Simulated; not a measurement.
# Si2Cu2Er2, PBE: a self-consistent calculation at fixed positions

Program: an electronic-structure code (development build), plane waves with its own PAW datasets. The cell matches entry 1542219 of the Crystallography Open Database, at 1.020 times its volume per atom.

## Input

Lengths are in Å, energies in eV and positions fractional. Keys for the starting density, mixing and convergence are left out.

```yaml
crystal:
  lattice:
    - [4.15631344, 0.0, 0.0]
    - [-2.07815672, 3.59947414, 0.0]
    - [0.0, 0.0, 7.34728308]
  atoms:
    - { symbol: Si, position: [0.3333, 0.6667, 0.75] }
    - { symbol: Si, position: [0.6666, 0.3333, 0.25] }
    - { symbol: Cu, position: [0.3333, 0.6667, 0.25], spin: 1.0 }
    - { symbol: Cu, position: [0.6666, 0.3333, 0.75], spin: 1.0 }
    - { symbol: Er, position: [0.0, 0.0, 0.0], spin: 3.0 }
    - { symbol: Er, position: [0.0, 0.0, 0.5], spin: 3.0 }
kpoints:
  mp_grid: { grid: [5, 5, 3], shift: [0.0, 0.0, 0.0] }
magnetization:
  spin_polarized: true
scf:
  occupations: { method: fermi_dirac, width: 0.0876 }
hamiltonian:
  pseudopotentials: { kind: paw }
  xc: pbe
basis:
  ecutwfc: 420
```

## Result

- Free energy: -38700.0095 eV per cell, -6450.0016 eV per atom (its zero depends on the PAW datasets)
- Energy extrapolated to zero smearing: -38699.9181 eV per cell
- Valence electrons: 90
- k-points at the start of the run: 18
- Spin: collinear
- Total spin moment of the cell: about 5.5 μB

Electrons near each atom are the smooth valence density's integral over a sphere (radii in Å: Si 1.40, Cu 1.40, Er 1.40). The spheres may overlap, only waves up to 11 Å⁻¹ are summed, and the values aren't ionic charges. The spin moments are the program's own, from other spheres that don't overlap.

| Atom | Electrons | Spin moment, μB |
|---|---|---|
| Si 1 | 3.47 | 0.01 |
| Si 2 | 3.47 | 0.01 |
| Cu 3 | 18.77 | 0.02 |
| Cu 4 | 18.77 | 0.02 |
| Er 5 | 19.95 | 2.66 |
| Er 6 | 19.95 | 2.66 |

Long-wave Fourier components of the smooth valence density, as its integral over the cell times exp(-iG·r), in electrons:

| h k l | d, Å | Re | Im |
|---|---|---|---|
| 0 0 2 | 3.674 | -2.58 | 0.00 |
| 0 1 0 | 3.599 | 14.8 | 0.00 |
| 1 0 0 | 3.599 | 14.7 | -0.01 |
| 1 -1 0 | 3.599 | 14.7 | -0.01 |
| 0 1 1 | 3.232 | 23.7 | 0.00 |
| 0 1 -1 | 3.232 | -23.7 | 0.00 |
| 1 0 1 | 3.232 | -23.7 | -0.01 |
| 1 0 -1 | 3.232 | 23.7 | 0.01 |
| 1 -1 1 | 3.232 | 23.7 | 0.01 |
| 1 -1 -1 | 3.232 | -23.7 | -0.01 |
| 0 1 2 | 2.571 | 39.9 | 0.00 |
| 0 1 -2 | 2.571 | 39.9 | 0.00 |
| 1 0 2 | 2.571 | 39.9 | 0.00 |
| 1 0 -2 | 2.571 | 39.9 | 0.00 |

This state isn't known to be the ground state. An open f shell has many self-consistent states, and a run often ends in a higher one.
